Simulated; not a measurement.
# In8Pd8, PBE: a self-consistent calculation at fixed positions

Program: an electronic-structure code (development build), plane waves with its own PAW datasets. The cell is a known structure type with other elements put in, at an estimated volume. It was generated, and needn't be a real material.

## Input

Lengths are in Å, energies in eV and positions fractional. Keys for the starting density, mixing and convergence are left out.

```yaml
crystal:
  lattice:
    - [4.96106894, 4.04495926, 0.0]
    - [4.96106894, -4.04495926, 0.0]
    - [0.0, 0.0, 7.52102549]
  atoms:
    - { symbol: In, position: [0.375, 0.875, 0.18132] }
    - { symbol: In, position: [0.875, 0.375, 0.18132] }
    - { symbol: In, position: [0.125, 0.625, 0.81868] }
    - { symbol: In, position: [0.625, 0.125, 0.81868] }
    - { symbol: Pd, position: [0.125, 0.125, 0.41838], spin: 1.0 }
    - { symbol: Pd, position: [0.625, 0.625, 0.41838], spin: 1.0 }
    - { symbol: Pd, position: [0.375, 0.375, 0.58162], spin: 1.0 }
    - { symbol: Pd, position: [0.875, 0.875, 0.58162], spin: 1.0 }
    - { symbol: In, position: [0.125, 0.125, 0.75927] }
    - { symbol: In, position: [0.625, 0.625, 0.75927] }
    - { symbol: In, position: [0.375, 0.375, 0.24073] }
    - { symbol: In, position: [0.875, 0.875, 0.24073] }
    - { symbol: Pd, position: [0.25, 0.75, 0.5], spin: 1.0 }
    - { symbol: Pd, position: [0.75, 0.25, 0.5], spin: 1.0 }
    - { symbol: Pd, position: [0.0, 0.5, 0.5], spin: 1.0 }
    - { symbol: Pd, position: [0.5, 0.0, 0.5], spin: 1.0 }
kpoints:
  mp_grid: { grid: [3, 3, 3], shift: [0.5, 0.5, 0.5] }
magnetization:
  spin_polarized: true
scf:
  occupations: { method: gaussian, width: 0.0111 }
hamiltonian:
  pseudopotentials: { kind: paw }
  xc: pbe
basis:
  ecutwfc: 420
```

## Result

- Free energy: -100561.4529 eV per cell, -6285.0908 eV per atom (its zero depends on the PAW datasets)
- Energy extrapolated to zero smearing: -100561.4522 eV per cell
- Valence electrons: 248
- k-points at the start of the run: 8
- Spin: collinear, with every site's spin moment under 0.01 μB

Electrons near each atom are the smooth valence density's integral over a sphere (radii in Å: In 1.40, Pd 1.40). The spheres may overlap, only waves up to 11 Å⁻¹ are summed, and the values aren't ionic charges.

| Atom | Electrons |
|---|---|
| In 1 | 11.52 |
| In 2 | 11.52 |
| In 3 | 11.52 |
| In 4 | 11.52 |
| Pd 5 | 17.95 |
| Pd 6 | 17.95 |
| Pd 7 | 17.95 |
| Pd 8 | 17.95 |
| In 9 | 11.50 |
| In 10 | 11.50 |
| In 11 | 11.50 |
| In 12 | 11.50 |
| Pd 13 | 18.00 |
| Pd 14 | 18.00 |
| Pd 15 | 18.00 |
| Pd 16 | 18.00 |

Long-wave Fourier components of the smooth valence density, as its integral over the cell times exp(-iG·r), in electrons:

| h k l | d, Å | Re | Im |
|---|---|---|---|
| 0 0 1 | 7.521 | -103 | 0.00 |
| 1 1 1 | 4.141 | -24.5 | 0.00 |
| 1 1 -1 | 4.141 | 24.5 | 0.00 |
| 1 -1 0 | 4.045 | 0.04 | 0.00 |
| 0 0 2 | 3.760 | 23.5 | 0.00 |
| 1 -1 1 | 3.562 | -5.60 | 0.00 |
| 1 -1 -1 | 3.562 | -5.60 | 0.00 |
| 1 1 2 | 2.997 | 20.4 | 0.00 |
| 1 1 -2 | 2.997 | -20.4 | 0.00 |
| 0 2 1 | 2.894 | 33.4 | 0.00 |
| 0 2 -1 | 2.894 | -33.4 | 0.00 |
| 2 0 1 | 2.894 | 33.4 | 0.00 |
| 2 0 -1 | 2.894 | -33.4 | 0.00 |
| 1 -1 2 | 2.754 | -30.5 | 0.00 |

This state isn't known to be the ground state.
